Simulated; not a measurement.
# Cd4C8Cl8, r2SCAN: a self-consistent calculation at fixed positions

Program: an electronic-structure code (development build), plane waves with its own PAW datasets. The cell is disordered. It was generated, and needn't be a real material.

## Input

Lengths are in Å, energies in eV and positions fractional. Keys for the starting density, mixing and convergence are left out.

```yaml
crystal:
  lattice:
    - [8.924465, -0.764966, -0.084814]
    - [1.302569, 6.860741, -0.479629]
    - [-0.016911, -0.083662, 9.255189]
  atoms:
    - { symbol: Cd, position: [0.758826, 0.195002, 0.009789] }
    - { symbol: Cd, position: [0.660343, 0.071891, 0.383802] }
    - { symbol: Cd, position: [0.31478, 0.331969, 0.562851] }
    - { symbol: Cd, position: [0.231884, 0.721014, 0.953868] }
    - { symbol: C, position: [0.007311, 0.96009, 0.184554] }
    - { symbol: C, position: [0.678943, 0.640517, 0.550467] }
    - { symbol: C, position: [0.905479, 0.857102, 0.584464] }
    - { symbol: C, position: [0.738699, 0.813102, 0.808891] }
    - { symbol: C, position: [0.108496, 0.290032, 0.063231] }
    - { symbol: C, position: [0.400826, 0.242916, 0.009034] }
    - { symbol: C, position: [0.911733, 0.424896, 0.430045] }
    - { symbol: C, position: [0.060836, 0.081223, 0.450601] }
    - { symbol: Cl, position: [0.977207, 0.518542, 0.731] }
    - { symbol: Cl, position: [0.893096, 0.622735, 0.062753] }
    - { symbol: Cl, position: [0.573131, 0.810355, 0.074132] }
    - { symbol: Cl, position: [0.306474, 0.04468, 0.246138] }
    - { symbol: Cl, position: [0.072217, 0.097952, 0.777961] }
    - { symbol: Cl, position: [0.140412, 0.612282, 0.298819] }
    - { symbol: Cl, position: [0.557468, 0.506906, 0.805805] }
    - { symbol: Cl, position: [0.375419, 0.791177, 0.499732] }
kpoints:
  mp_grid: { grid: [2, 3, 2], shift: [0.0, 0.0, 0.0] }
magnetization:
  spin_polarized: false
scf:
  occupations: { method: fermi_dirac }
  lower_state_search: "off"
hamiltonian:
  pseudopotentials: { kind: paw }
  xc: r2scan
basis:
  ecutwfc: 500
```

## Result

- Free energy: -43701.0371 eV per cell, -2185.0519 eV per atom (its zero depends on the PAW datasets)
- Energy extrapolated to zero smearing: -43700.7632 eV per cell
- Valence electrons: 168
- k-points at the start of the run: 8
- Spin: not polarised

Electrons near each atom are the smooth valence density's integral over a sphere (radii in Å: Cd 1.40, C 1.06, Cl 1.28). The spheres may overlap, only waves up to 11 Å⁻¹ are summed, and the values aren't ionic charges.

| Atom | Electrons |
|---|---|
| Cd 1 | 18.35 |
| Cd 2 | 18.39 |
| Cd 3 | 18.31 |
| Cd 4 | 18.26 |
| C 5 | 2.83 |
| C 6 | 2.80 |
| C 7 | 2.82 |
| C 8 | 2.79 |
| C 9 | 2.78 |
| C 10 | 2.81 |
| C 11 | 2.79 |
| C 12 | 2.82 |
| Cl 13 | 5.99 |
| Cl 14 | 6.01 |
| Cl 15 | 6.04 |
| Cl 16 | 5.99 |
| Cl 17 | 6.02 |
| Cl 18 | 5.99 |
| Cl 19 | 6.02 |
| Cl 20 | 6.02 |

Long-wave Fourier components of the smooth valence density, as its integral over the cell times exp(-iG·r), in electrons:

| h k l | d, Å | Re | Im |
|---|---|---|---|
| 0 0 1 | 9.228 | 7.86 | -1.58 |
| 1 0 0 | 8.911 | -0.29 | -4.67 |
| 0 1 0 | 6.942 | 7.66 | -7.71 |
| 1 0 -1 | 6.418 | 2.69 | 4.79 |
| 1 0 1 | 6.402 | 20.7 | 12.3 |
| 1 1 0 | 5.769 | 7.44 | 23.7 |
| 0 1 -1 | 5.765 | 1.34 | 37.3 |
| 0 1 1 | 5.353 | -5.43 | -8.33 |
| 1 -1 0 | 5.224 | -20.7 | 13.9 |
| 1 1 -1 | 5.043 | 22.3 | -16.0 |
| 1 1 1 | 4.753 | 37.4 | -5.26 |
| 1 -1 1 | 4.661 | -23.9 | 21.4 |
| 0 0 2 | 4.614 | 41.0 | 7.39 |
| 2 0 0 | 4.455 | -34.3 | -6.09 |

This state isn't known to be the ground state.
